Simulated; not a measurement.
# Si2Cu4O8, PBE +U: a self-consistent calculation at fixed positions

Program: an electronic-structure code (development build), plane waves with its own PAW datasets. The cell is a known structure type with other elements put in, at an estimated volume. It was generated, and needn't be a real material.

## Input

Lengths are in Å, energies in eV and positions fractional. Keys for the starting density, mixing and convergence are left out.

```yaml
crystal:
  lattice:
    - [1.7134955, 5.14048549, -5.10143147]
    - [3.42698999, 0.0, 0.0]
    - [-1.7134955, 1.71349449, 5.10143147]
  atoms:
    - { symbol: Si, position: [0.0, 0.0, 0.0] }
    - { symbol: Si, position: [0.5, 0.0, 0.5] }
    - { symbol: Cu, position: [0.313, 0.374, 0.061], spin: 1.0 }
    - { symbol: Cu, position: [0.813, 0.374, 0.561], spin: -1.0 }
    - { symbol: Cu, position: [0.187, 0.626, 0.439], spin: 1.0 }
    - { symbol: Cu, position: [0.687, 0.626, 0.939], spin: -1.0 }
    - { symbol: O, position: [0.25, 0.0, 0.25] }
    - { symbol: O, position: [0.75, 0.0, 0.75] }
    - { symbol: O, position: [0.0, 0.5, 0.0] }
    - { symbol: O, position: [0.5, 0.5, 0.5] }
    - { symbol: O, position: [0.41765, 0.1647, 0.74705] }
    - { symbol: O, position: [0.91765, 0.1647, 0.24705] }
    - { symbol: O, position: [0.08235, 0.8353, 0.75295] }
    - { symbol: O, position: [0.58235, 0.8353, 0.25295] }
kpoints:
  mp_grid: { grid: [3, 6, 4], shift: [0.5, 0.5, 0.5] }
magnetization:
  spin_polarized: true
scf:
  occupations: { method: fermi_dirac }
hamiltonian:
  pseudopotentials: { kind: paw }
  xc: pbe
  hubbard:
    projectors: all-electron-atomic
    sites: [{ species: Cu, l: d, u_eff: 2.01 }]
total_charge: 1
basis:
  ecutwfc: 420
```

## Result

- Free energy: -32313.0941 eV per cell, -2308.0781 eV per atom (its zero depends on the PAW datasets)
- Energy extrapolated to zero smearing: -32312.9371 eV per cell
- Valence electrons: 131
- k-points at the start of the run: 36
- Spin: collinear
- Total spin moment of the cell: about -4.9 μB

Electrons near each atom are the smooth valence density's integral over a sphere (radii in Å: Si 1.40, Cu 1.40, O 0.95). The spheres may overlap, only waves up to 11 Å⁻¹ are summed, and the values aren't ionic charges. The spin moments are the program's own, from other spheres that don't overlap.

| Atom | Electrons | Spin moment, μB |
|---|---|---|
| Si 1 | 8.00 | 0.01 |
| Si 2 | 8.00 | 0.01 |
| Cu 3 | 18.50 | -0.51 |
| Cu 4 | 18.50 | -0.51 |
| Cu 5 | 18.50 | -0.51 |
| Cu 6 | 18.50 | -0.51 |
| O 7 | 5.96 | -0.25 |
| O 8 | 5.96 | -0.25 |
| O 9 | 5.96 | -0.25 |
| O 10 | 5.96 | -0.25 |
| O 11 | 5.68 | -0.39 |
| O 12 | 5.68 | -0.39 |
| O 13 | 5.68 | -0.39 |
| O 14 | 5.68 | -0.39 |

Long-wave Fourier components of the smooth valence density, as its integral over the cell times exp(-iG·r), in electrons:

| h k l | d, Å | Re | Im |
|---|---|---|---|
| 1 0 -1 | 5.101 | 15.1 | 0.00 |
| 2 0 0 | 3.249 | -30.2 | 0.00 |
| 0 1 0 | 3.249 | -30.2 | 0.00 |
| 1 1 -1 | 3.249 | -30.2 | 0.00 |
| 1 0 1 | 3.249 | -30.2 | 0.00 |
| 2 0 -2 | 2.551 | -45.2 | 0.00 |
| 1 -1 1 | 2.423 | 52.7 | 0.00 |
| 2 1 0 | 2.423 | 52.7 | 0.00 |
| 3 0 -1 | 2.414 | 23.2 | 0.00 |
| 1 -1 -1 | 2.414 | 23.2 | 0.00 |
| 2 1 -2 | 2.414 | 23.2 | 0.00 |
| 0 0 2 | 2.414 | 23.2 | 0.00 |
| 2 -1 0 | 2.189 | -20.1 | 0.00 |
| 3 1 -1 | 2.189 | -20.1 | 0.00 |

This state isn't known to be the ground state.
